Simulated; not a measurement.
# Nb4O12K4, PBEsol +U: a self-consistent calculation at fixed positions

Program: an electronic-structure code (development build), plane waves with its own PAW datasets. The cell is a crystal's, with a point defect. It was generated, and needn't be a real material.

## Input

Lengths are in Å, energies in eV and positions fractional. Keys for the starting density, mixing and convergence are left out.

```yaml
crystal:
  lattice:
    - [4.03574346, 4.03574346, 0.0]
    - [-4.03574346, 4.03574346, 0.0]
    - [0.0, 0.0, 8.07148693]
  atoms:
    - { symbol: Nb, position: [0.0, 0.0, 0.0] }
    - { symbol: Nb, position: [0.0, 0.0, 0.5] }
    - { symbol: Nb, position: [0.5, 0.5, 0.007804384] }
    - { symbol: Nb, position: [0.5, 0.5, 0.492195616] }
    - { symbol: O, position: [0.25, 0.75, 0.0] }
    - { symbol: O, position: [0.25, 0.75, 0.5] }
    - { symbol: O, position: [0.75, 0.25, 0.0] }
    - { symbol: O, position: [0.75, 0.25, 0.5] }
    - { symbol: O, position: [0.25, 0.25, 0.0] }
    - { symbol: O, position: [0.25, 0.25, 0.5] }
    - { symbol: O, position: [0.75, 0.75, 0.0] }
    - { symbol: O, position: [0.75, 0.75, 0.5] }
    - { symbol: O, position: [0.0, 0.0, 0.25] }
    - { symbol: O, position: [0.0, 0.0, 0.75] }
    - { symbol: O, position: [0.5, 0.5, 0.25] }
    - { symbol: O, position: [0.5, 0.5, 0.75], spin: 1.0 }
    - { symbol: K, position: [0.5, 0.0, 0.25] }
    - { symbol: K, position: [0.5, 0.0, 0.75] }
    - { symbol: K, position: [0.0, 0.5, 0.25] }
    - { symbol: K, position: [0.0, 0.5, 0.75] }
kpoints:
  mp_grid: { grid: [3, 3, 3], shift: [0.0, 0.0, 0.0] }
magnetization:
  spin_polarized: true
scf:
  occupations: { method: fermi_dirac }
hamiltonian:
  pseudopotentials: { kind: paw }
  xc: pbesol
  hubbard:
    projectors: all-electron-ortho-atomic
    sites: [{ species: O, l: p, u_eff: 7.36 }]
basis:
  ecutwfc: 420
total_charge: 1
```

## Result

- Free energy: -30768.0290 eV per cell, -1538.4015 eV per atom (its zero depends on the PAW datasets)
- Energy extrapolated to zero smearing: -30768.0290 eV per cell
- Valence electrons: 159
- k-points at the start of the run: 14 (the crystal's symmetry wasn't imposed)
- Spin: collinear
- Total spin moment of the cell: about 1.0 μB

Electrons near each atom are the smooth valence density's integral over a sphere (radii in Å: Nb 1.40, O 0.95, K 1.40). The spheres may overlap, only waves up to 11 Å⁻¹ are summed, and the values aren't ionic charges. The spin moments are the program's own, from other spheres that don't overlap.

| Atom | Electrons | Spin moment, μB |
|---|---|---|
| Nb 1 | 11.52 | -0.01 |
| Nb 2 | 11.52 | -0.01 |
| Nb 3 | 11.56 | -0.02 |
| Nb 4 | 11.56 | -0.02 |
| O 5 | 5.78 | 0.00 |
| O 6 | 5.78 | 0.00 |
| O 7 | 5.78 | 0.00 |
| O 8 | 5.78 | 0.00 |
| O 9 | 5.77 | 0.04 |
| O 10 | 5.77 | 0.04 |
| O 11 | 5.77 | 0.04 |
| O 12 | 5.77 | 0.04 |
| O 13 | 5.78 | 0.01 |
| O 14 | 5.78 | 0.01 |
| O 15 | 5.83 | -0.01 |
| O 16 | 5.54 | 0.79 |
| K 17 | 7.90 | 0.00 |
| K 18 | 7.89 | 0.00 |
| K 19 | 7.90 | 0.00 |
| K 20 | 7.89 | 0.00 |

Long-wave Fourier components of the smooth valence density, as its integral over the cell times exp(-iG·r), in electrons:

| h k l | d, Å | Re | Im |
|---|---|---|---|
| 0 0 1 | 8.072 | 0.00 | -1.27 |
| 0 1 0 | 5.707 | 0.24 | 0.00 |
| 1 0 0 | 5.707 | 0.24 | 0.00 |
| 0 1 1 | 4.660 | 0.00 | 1.12 |
| 0 1 -1 | 4.660 | 0.00 | -1.12 |
| 1 0 1 | 4.660 | 0.00 | 1.12 |
| 1 0 -1 | 4.660 | 0.00 | -1.12 |
| 0 0 2 | 4.036 | 29.4 | 0.00 |
| 1 1 0 | 4.036 | 29.0 | 0.00 |
| 1 -1 0 | 4.036 | 28.7 | 0.00 |
| 1 1 1 | 3.610 | 0.00 | -0.88 |
| 1 1 -1 | 3.610 | 0.00 | 0.88 |
| 1 -1 1 | 3.610 | 0.00 | -1.01 |
| 1 -1 -1 | 3.610 | 0.00 | 1.01 |

This state isn't known to be the ground state.
